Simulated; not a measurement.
# Ge2Lu2Au2, revPBE: a self-consistent calculation at fixed positions

Program: an electronic-structure code (development build), plane waves with its own PAW datasets. The cell is strained, with displaced atoms. It was generated, and needn't be a real material.

## Input

Lengths are in Å, energies in eV and positions fractional. Keys for the starting density, mixing and convergence are left out.

```yaml
crystal:
  lattice:
    - [4.358776, 2.9e-05, 0.022447]
    - [-2.179363, 3.827919, 0.013515]
    - [0.036478, 0.046421, 7.078776]
  atoms:
    - { symbol: Ge, position: [0.334575, 0.665735, 0.288689] }
    - { symbol: Ge, position: [0.662379, 0.321718, 0.796077] }
    - { symbol: Lu, position: [0.002499, 0.998824, 0.999679] }
    - { symbol: Lu, position: [0.995022, 0.990555, 0.495464] }
    - { symbol: Au, position: [0.345081, 0.660109, 0.694706] }
    - { symbol: Au, position: [0.65871, 0.329209, 0.193394] }
kpoints:
  mp_grid: { grid: [5, 5, 3], shift: [0.0, 0.5, 0.5] }
magnetization:
  spin_polarized: false
scf:
  occupations: { method: fermi_dirac }
  lower_state_search: "off"
hamiltonian:
  pseudopotentials: { kind: paw }
  xc: revpbe
basis:
  ecutwfc: 420
```

## Result

- Free energy: -64403.5383 eV per cell, -10733.9230 eV per atom (its zero depends on the PAW datasets)
- Energy extrapolated to zero smearing: -64403.5233 eV per cell
- Valence electrons: 116
- k-points at the start of the run: 38
- Spin: not polarised

Electrons near each atom are the smooth valence density's integral over a sphere (radii in Å: Ge 1.40, Lu 1.40, Au 1.40). The spheres may overlap, only waves up to 11 Å⁻¹ are summed, and the values aren't ionic charges.

| Atom | Electrons |
|---|---|
| Ge 1 | 13.15 |
| Ge 2 | 13.14 |
| Lu 3 | 22.92 |
| Lu 4 | 22.89 |
| Au 5 | 18.04 |
| Au 6 | 18.07 |

Long-wave Fourier components of the smooth valence density, as the integral over the cell of the density times exp(-iG·r), in electrons:

| h k l | d, Å | Re | Im |
|---|---|---|---|
| 0 0 1 | 7.078 | 0.72 | -0.71 |
| 0 1 0 | 3.828 | 14.3 | 0.41 |
| 1 -1 0 | 3.788 | 15.2 | -0.09 |
| 1 0 0 | 3.788 | 12.0 | 0.37 |
| 0 0 2 | 3.539 | -1.03 | -5.33 |
| 0 1 1 | 3.385 | -3.04 | -13.9 |
| 1 0 1 | 3.361 | 2.84 | 10.3 |
| 0 1 -1 | 3.349 | 3.42 | -12.9 |
| 1 -1 1 | 3.343 | -5.35 | -12.4 |
| 1 -1 -1 | 3.336 | 3.81 | -12.5 |
| 1 0 -1 | 3.318 | -3.22 | 11.9 |
| 0 1 2 | 2.616 | 46.8 | 4.51 |
| 1 0 2 | 2.606 | 47.3 | 4.19 |
| 1 -1 2 | 2.589 | 46.3 | 0.20 |

This state isn't known to be the ground state.
